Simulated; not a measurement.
# PbCdLi2, r2SCAN: a self-consistent calculation at fixed positions

Program: an electronic-structure code (development build), plane waves with its own PAW datasets. The cell matches entry 1524769 of the Crystallography Open Database, at 0.982 times its volume per atom.

## Input

Lengths are in Å, energies in eV and positions fractional. Keys for the starting density, mixing and convergence are left out.

```yaml
crystal:
  lattice:
    - [0.0, 3.397345, 3.397345]
    - [3.397345, 0.0, 3.397345]
    - [3.397345, 3.397345, 0.0]
  atoms:
    - { symbol: Pb, position: [0.5, 0.5, 0.5] }
    - { symbol: Cd, position: [0.0, 0.0, 0.0] }
    - { symbol: Li, position: [0.25, 0.25, 0.25] }
    - { symbol: Li, position: [0.75, 0.75, 0.75] }
kpoints:
  mp_grid: { grid: [5, 5, 5], shift: [0.0, 0.0, 0.0] }
magnetization:
  spin_polarized: false
scf:
  occupations: { method: fermi_dirac }
  lower_state_search: "off"
hamiltonian:
  pseudopotentials: { kind: paw }
  xc: r2scan
basis:
  ecutwfc: 500
```

## Result

- Free energy: -20600.4843 eV per cell, -5150.1211 eV per atom (its zero depends on the PAW datasets)
- Energy extrapolated to zero smearing: -20600.4503 eV per cell
- Valence electrons: 40
- k-points at the start of the run: 10
- Spin: not polarised

Electrons near each atom are the smooth valence density's integral over a sphere (radii in Å: Pb 1.40, Cd 1.40, Li 1.40). The spheres may overlap, only waves up to 11 Å⁻¹ are summed, and the values aren't ionic charges.

| Atom | Electrons |
|---|---|
| Pb 1 | 12.09 |
| Cd 2 | 18.70 |
| Li 3 | 2.68 |
| Li 4 | 2.68 |

Long-wave Fourier components of the smooth valence density, as the integral over the cell of the density times exp(-iG·r), in electrons:

| h k l | d, Å | Re | Im |
|---|---|---|---|
| 0 0 1 | 3.923 | 6.13 | 0.00 |
| 0 1 0 | 3.923 | 6.13 | 0.00 |
| 1 0 0 | 3.923 | 6.13 | 0.00 |
| 1 1 1 | 3.923 | 6.13 | 0.00 |
| 0 1 1 | 3.397 | 19.1 | 0.00 |
| 1 0 1 | 3.397 | 19.1 | 0.00 |
| 1 1 0 | 3.397 | 19.1 | 0.00 |
| 0 1 -1 | 2.402 | 20.1 | 0.00 |
| 1 0 -1 | 2.402 | 20.1 | 0.00 |
| 1 1 2 | 2.402 | 20.1 | 0.00 |
| 1 2 1 | 2.402 | 20.1 | 0.00 |
| 1 -1 0 | 2.402 | 20.1 | 0.00 |
| 2 1 1 | 2.402 | 20.1 | 0.00 |
| 0 1 2 | 2.049 | 5.10 | 0.00 |

This state isn't known to be the ground state.
